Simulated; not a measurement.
# Rb2F6GeTe, r2SCAN: a self-consistent calculation at fixed positions

Program: an electronic-structure code (development build), plane waves with its own PAW datasets. The cell is a crystal's, with a point defect. It was generated, and needn't be a real material.

## Input

Lengths are in Å, energies in eV and positions fractional. Keys for the starting density, mixing and convergence are left out.

```yaml
crystal:
  lattice:
    - [6.063051, 1.1e-05, -2.7e-05]
    - [-3.031516, 5.250731, 5.0e-06]
    - [-2.2e-05, -8.0e-06, 4.99006]
  atoms:
    - { symbol: Rb, position: [0.387989, 0.703488, 0.670986] }
    - { symbol: Rb, position: [0.648064, 0.303624, 0.327287] }
    - { symbol: F, position: [0.117686, 0.871372, 0.221115] }
    - { symbol: F, position: [0.135351, 0.309805, 0.205669] }
    - { symbol: F, position: [0.738103, 0.884185, 0.210764] }
    - { symbol: F, position: [0.877746, 0.130157, 0.760107] }
    - { symbol: F, position: [0.29634, 0.164761, 0.790786] }
    - { symbol: F, position: [0.858212, 0.749894, 0.808144] }
    - { symbol: Ge, position: [0.996765, 0.021325, 0.046648] }
    - { symbol: Te, position: [0.072075, 0.045081, 0.558522] }
kpoints:
  mp_grid: { grid: [4, 4, 4], shift: [0.0, 0.0, 0.5] }
magnetization:
  spin_polarized: false
scf:
  occupations: { method: fermi_dirac, width: 0.0155 }
  lower_state_search: "off"
hamiltonian:
  pseudopotentials: { kind: paw }
  xc: r2scan
basis:
  ecutwfc: 500
```

## Result

- Free energy: -22698.6612 eV per cell, -2269.8661 eV per atom (its zero depends on the PAW datasets)
- Energy extrapolated to zero smearing: -22698.6586 eV per cell
- Valence electrons: 90
- k-points at the start of the run: 32
- Spin: not polarised

Electrons near each atom are the smooth valence density's integral over a sphere (radii in Å: Rb 1.40, F 0.96, Ge 1.40, Te 1.40). The spheres may overlap, only waves up to 11 Å⁻¹ are summed, and the values aren't ionic charges.

| Atom | Electrons |
|---|---|
| Rb 1 | 7.51 |
| Rb 2 | 7.50 |
| F 3 | 6.95 |
| F 4 | 6.88 |
| F 5 | 6.97 |
| F 6 | 6.96 |
| F 7 | 7.05 |
| F 8 | 6.88 |
| Ge 9 | 16.82 |
| Te 10 | 16.11 |

Long-wave Fourier components of the smooth valence density, as its integral over the cell times exp(-iG·r), in electrons:

| h k l | d, Å | Re | Im |
|---|---|---|---|
| 1 0 0 | 5.251 | 30.1 | -4.01 |
| 1 -1 0 | 5.251 | 34.6 | 2.19 |
| 0 1 0 | 5.251 | 34.7 | -5.91 |
| 0 0 1 | 4.990 | 1.82 | 1.03 |
| 1 0 -1 | 3.617 | 4.22 | 6.23 |
| 1 -1 -1 | 3.617 | 7.47 | -0.88 |
| 0 1 -1 | 3.617 | 5.52 | 0.59 |
| 0 1 1 | 3.617 | 2.24 | 3.80 |
| 1 -1 1 | 3.617 | 5.40 | 5.85 |
| 1 0 1 | 3.617 | 9.87 | 2.49 |
| 2 -1 0 | 3.031 | 18.9 | -2.77 |
| 1 1 0 | 3.031 | 16.2 | -4.21 |
| 1 -2 0 | 3.031 | 20.5 | 1.43 |
| 2 0 0 | 2.625 | 3.22 | -4.20 |

This state isn't known to be the ground state.
